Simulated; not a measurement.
# Br2Mg, a composed functional: a self-consistent calculation at fixed positions

Program: an electronic-structure code (development build), plane waves with its own PAW datasets. The cell is a known structure type with other elements put in, at an estimated volume. It was generated, and needn't be a real material.

## Input

Lengths are in Å, energies in eV and positions fractional. Keys for the starting density, mixing and convergence are left out.

```yaml
crystal:
  lattice:
    - [1.884775, 3.264525, 0.0]
    - [-1.884775, 3.264525, 0.0]
    - [0.0, -2.176347, 6.148016]
  atoms:
    - { symbol: Br, position: [0.273, 0.273, 0.819] }
    - { symbol: Br, position: [0.727, 0.727, 0.181] }
    - { symbol: Mg, position: [0.0, 0.0, 0.0] }
kpoints:
  mp_grid: { grid: [6, 6, 3], shift: [0.5, 0.5, 0.0] }
magnetization:
  spin_polarized: false
scf:
  occupations: { method: cold, width: 0.0265 }
  lower_state_search: "off"
hamiltonian:
  pseudopotentials: { kind: paw }
  xc:
    exchange: { pbe: { weight: 1.0, kappa: 1.123, mu: 0.1514 } }
    correlation: pbesol
basis:
  ecutwfc: 420
```

## Result

- Free energy: -7428.7188 eV per cell, -2476.2396 eV per atom (its zero depends on the PAW datasets)
- Energy extrapolated to zero smearing: -7428.7188 eV per cell
- Valence electrons: 24
- k-points at the start of the run: 33
- Spin: not polarised

Electrons near each atom are the smooth valence density's integral over a sphere (radii in Å: Br 1.40, Mg 1.40). The spheres may overlap, only waves up to 11 Å⁻¹ are summed, and the values aren't ionic charges.

| Atom | Electrons |
|---|---|
| Br 1 | 6.32 |
| Br 2 | 6.32 |
| Mg 3 | 9.54 |

Long-wave Fourier components of the smooth valence density, as the integral over the cell of the density times exp(-iG·r), in electrons:

| h k l | d, Å | Re | Im |
|---|---|---|---|
| 0 0 1 | 6.148 | 13.6 | 0.00 |
| 0 1 0 | 3.215 | 6.33 | 0.00 |
| 1 0 0 | 3.215 | 6.33 | 0.00 |
| 1 1 -1 | 3.215 | 6.33 | 0.00 |
| 0 1 -1 | 3.077 | 1.31 | 0.00 |
| 1 0 -1 | 3.077 | 1.31 | 0.00 |
| 1 1 0 | 3.077 | 1.31 | 0.00 |
| 0 0 2 | 3.074 | 3.41 | 0.00 |
| 0 1 1 | 2.664 | 10.5 | 0.00 |
| 1 0 1 | 2.664 | 10.5 | 0.00 |
| 1 1 -2 | 2.664 | 10.5 | 0.00 |
| 0 1 -2 | 2.445 | 3.99 | 0.00 |
| 1 0 -2 | 2.445 | 3.99 | 0.00 |
| 1 1 1 | 2.445 | 3.99 | 0.00 |

This state isn't known to be the ground state.
